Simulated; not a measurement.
# BaCo2S2, PBE: a self-consistent calculation at fixed positions

Program: an electronic-structure code (development build), plane waves with its own PAW datasets. The cell is a known structure type with other elements put in, then strained and with its atoms displaced. It was generated, and needn't be a real material.

## Input

Lengths are in Å, energies in eV and positions fractional. Keys for the starting density, mixing and convergence are left out.

```yaml
crystal:
  lattice:
    - [4.025397, 0.001097, 0.000145]
    - [-2.011749, 3.485579, -0.000708]
    - [0.000237, -0.001203, 6.603895]
  atoms:
    - { symbol: Ba, position: [0.010629, 0.042611, 0.008314] }
    - { symbol: Co, position: [0.278341, 0.670678, 0.602432] }
    - { symbol: Co, position: [0.604158, 0.335378, 0.393555] }
    - { symbol: S, position: [0.379657, 0.729753, 0.267935] }
    - { symbol: S, position: [0.718953, 0.351934, 0.770698] }
kpoints:
  mp_grid: { grid: [5, 5, 3], shift: [0.0, 0.0, 0.0] }
magnetization:
  spin_polarized: false
scf:
  occupations: { method: fermi_dirac }
  lower_state_search: "off"
hamiltonian:
  pseudopotentials: { kind: paw }
  xc: pbe
basis:
  ecutwfc: 420
```

## Result

- Free energy: -18007.4048 eV per cell, -3601.4810 eV per atom (its zero depends on the PAW datasets)
- Energy extrapolated to zero smearing: -18007.2584 eV per cell
- Valence electrons: 56
- k-points at the start of the run: 38
- Spin: not polarised

Electrons near each atom are the smooth valence density's integral over a sphere (radii in Å: Ba 1.40, Co 1.39, S 1.32). The spheres may overlap, only waves up to 11 Å⁻¹ are summed, and the values aren't ionic charges.

| Atom | Electrons |
|---|---|
| Ba 1 | 7.61 |
| Co 2 | 16.56 |
| Co 3 | 16.51 |
| S 4 | 5.56 |
| S 5 | 5.50 |

Long-wave Fourier components of the smooth valence density, as its integral over the cell times exp(-iG·r), in electrons:

| h k l | d, Å | Re | Im |
|---|---|---|---|
| 0 0 1 | 6.604 | -17.2 | -0.73 |
| 1 0 0 | 3.487 | -11.6 | -4.39 |
| 0 1 0 | 3.486 | -11.4 | -0.35 |
| 1 -1 0 | 3.485 | -11.8 | -3.88 |
| 0 0 2 | 3.302 | 4.86 | 1.21 |
| 1 0 -1 | 3.084 | 5.68 | -1.90 |
| 0 1 -1 | 3.083 | 22.0 | -0.82 |
| 1 0 1 | 3.083 | 21.2 | 10.5 |
| 1 -1 1 | 3.083 | 4.16 | -1.70 |
| 0 1 1 | 3.083 | 4.59 | -3.00 |
| 1 -1 -1 | 3.082 | 21.0 | 9.19 |
| 0 1 -2 | 2.398 | -18.2 | 0.62 |
| 1 0 -2 | 2.398 | 18.1 | 5.10 |
| 1 0 2 | 2.397 | -16.3 | -9.31 |

This state isn't known to be the ground state.
